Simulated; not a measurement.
# O6Li6Te, PBE: a self-consistent calculation at fixed positions

Program: an electronic-structure code (development build), plane waves with its own PAW datasets. The cell is strained, with displaced atoms. It was generated, and needn't be a real material.

## Input

Lengths are in Å, energies in eV and positions fractional. Keys for the starting density, mixing and convergence are left out.

```yaml
crystal:
  lattice:
    - [3.995954, 2.330669, 2.396912]
    - [-3.956981, 2.24969, 2.410184]
    - [-0.050643, -4.548843, 2.372509]
  atoms:
    - { symbol: O, position: [0.933923, 0.215303, 0.299952] }
    - { symbol: O, position: [0.341228, 0.942049, 0.238547] }
    - { symbol: O, position: [0.235959, 0.320076, 0.939142] }
    - { symbol: O, position: [0.058923, 0.770944, 0.666164] }
    - { symbol: O, position: [0.685617, 0.090004, 0.762899] }
    - { symbol: O, position: [0.736285, 0.67367, 0.053811] }
    - { symbol: Li, position: [0.604564, 0.273232, 0.116381] }
    - { symbol: Li, position: [0.085024, 0.61298, 0.308508] }
    - { symbol: Li, position: [0.280773, 0.081613, 0.56817] }
    - { symbol: Li, position: [0.410821, 0.697, 0.913834] }
    - { symbol: Li, position: [0.933741, 0.406639, 0.69392] }
    - { symbol: Li, position: [0.697966, 0.908345, 0.388948] }
    - { symbol: Te, position: [0.980893, 0.994636, 0.98931] }
kpoints:
  mp_grid: { grid: [4, 4, 4], shift: [0.5, 0.0, 0.5] }
magnetization:
  spin_polarized: false
scf:
  occupations: { method: fermi_dirac }
  lower_state_search: "off"
hamiltonian:
  pseudopotentials: { kind: paw }
  xc: pbe
basis:
  ecutwfc: 420
```

## Result

- Free energy: -11620.3909 eV per cell, -893.8762 eV per atom (its zero depends on the PAW datasets)
- Energy extrapolated to zero smearing: -11620.3909 eV per cell
- Valence electrons: 70
- k-points at the start of the run: 32
- Spin: not polarised

Electrons near each atom are the smooth valence density's integral over a sphere (radii in Å: O 0.95, Li 1.40, Te 1.40). The spheres may overlap, only waves up to 11 Å⁻¹ are summed, and the values aren't ionic charges.

| Atom | Electrons |
|---|---|
| O 1 | 5.81 |
| O 2 | 5.68 |
| O 3 | 5.69 |
| O 4 | 5.72 |
| O 5 | 5.74 |
| O 6 | 5.71 |
| Li 7 | 3.55 |
| Li 8 | 3.39 |
| Li 9 | 3.62 |
| Li 10 | 3.86 |
| Li 11 | 3.60 |
| Li 12 | 3.70 |
| Te 13 | 14.93 |

Long-wave Fourier components of the smooth valence density, as its integral over the cell times exp(-iG·r), in electrons:

| h k l | d, Å | Re | Im |
|---|---|---|---|
| 1 0 0 | 4.992 | 16.6 | 1.98 |
| 0 1 0 | 4.961 | 18.6 | -0.36 |
| 0 0 1 | 4.929 | 17.4 | -0.30 |
| 1 0 -1 | 3.990 | 3.50 | 0.10 |
| 1 -1 0 | 3.976 | 4.95 | 1.76 |
| 0 1 -1 | 3.920 | 4.06 | 0.31 |
| 1 1 0 | 3.190 | 4.22 | 0.97 |
| 0 1 1 | 3.186 | 2.83 | -1.53 |
| 1 0 1 | 3.166 | 2.38 | 3.83 |
| 1 -1 -1 | 3.121 | 16.1 | 1.93 |
| 1 1 -1 | 3.098 | 16.3 | -1.20 |
| 1 -1 1 | 3.069 | 17.2 | 3.64 |
| 2 0 0 | 2.496 | 1.12 | 0.77 |
| 0 2 0 | 2.480 | -0.37 | -1.80 |

This state isn't known to be the ground state.
